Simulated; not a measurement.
# YSi2Ru2Au, r2SCAN: a self-consistent calculation at fixed positions

Program: an electronic-structure code (development build), plane waves with its own PAW datasets. The cell is a crystal's, with a point defect. It was generated, and needn't be a real material.

## Input

Lengths are in Å, energies in eV and positions fractional. Keys for the starting density, mixing and convergence are left out.

```yaml
crystal:
  lattice:
    - [5.837399, -0.040251, 0.038373]
    - [-2.953558, 5.446233, 0.144901]
    - [0.021199, 0.104674, 3.490158]
  atoms:
    - { symbol: "Y", position: [0.993237, 0.99007, 0.000611] }
    - { symbol: Si, position: [0.295041, 0.661071, 0.021929] }
    - { symbol: Si, position: [0.641904, 0.339469, 0.012384] }
    - { symbol: Ru, position: [0.500102, 0.001169, 0.473784] }
    - { symbol: Au, position: [0.51322, 0.476816, 0.491926] }
    - { symbol: Ru, position: [0.002308, 0.510323, 0.442563] }
kpoints:
  mp_grid: { grid: [4, 4, 5], shift: [0.5, 0.5, 0.5] }
magnetization:
  spin_polarized: false
scf:
  occupations: { method: fermi_dirac }
  lower_state_search: "off"
hamiltonian:
  pseudopotentials: { kind: paw }
  xc: r2scan
basis:
  ecutwfc: 500
```

## Result

- Free energy: -30083.8270 eV per cell, -5013.9712 eV per atom (its zero depends on the PAW datasets)
- Energy extrapolated to zero smearing: -30083.7793 eV per cell
- Valence electrons: 70
- k-points at the start of the run: 40
- Spin: not polarised

Electrons near each atom are the smooth valence density's integral over a sphere (radii in Å: Y 1.40, Si 1.40, Ru 1.40, Au 1.40). The spheres may overlap, only waves up to 11 Å⁻¹ are summed, and the values aren't ionic charges.

| Atom | Electrons |
|---|---|
| Y 1 | 8.64 |
| Si 2 | 4.03 |
| Si 3 | 4.20 |
| Ru 4 | 15.12 |
| Au 5 | 18.26 |
| Ru 6 | 15.46 |

Long-wave Fourier components of the smooth valence density, as its integral over the cell times exp(-iG·r), in electrons:

| h k l | d, Å | Re | Im |
|---|---|---|---|
| 0 1 0 | 5.418 | -10.6 | -1.03 |
| 1 -1 0 | 5.169 | -5.80 | -5.09 |
| 1 0 0 | 5.109 | -10.1 | 0.99 |
| 0 0 1 | 3.485 | -25.1 | -6.86 |
| 1 -2 0 | 3.091 | -3.82 | 5.46 |
| 1 1 0 | 3.053 | -0.51 | 2.67 |
| 0 1 1 | 3.015 | 15.3 | 4.07 |
| 1 0 1 | 2.934 | 15.9 | -1.96 |
| 2 -1 0 | 2.918 | -4.36 | 4.20 |
| 1 -1 -1 | 2.913 | 11.3 | -1.75 |
| 1 -1 1 | 2.867 | 10.5 | 7.20 |
| 0 1 -1 | 2.854 | 14.2 | -1.04 |
| 1 0 -1 | 2.827 | 15.5 | 0.43 |
| 0 2 0 | 2.709 | 31.4 | 2.35 |

This state isn't known to be the ground state.
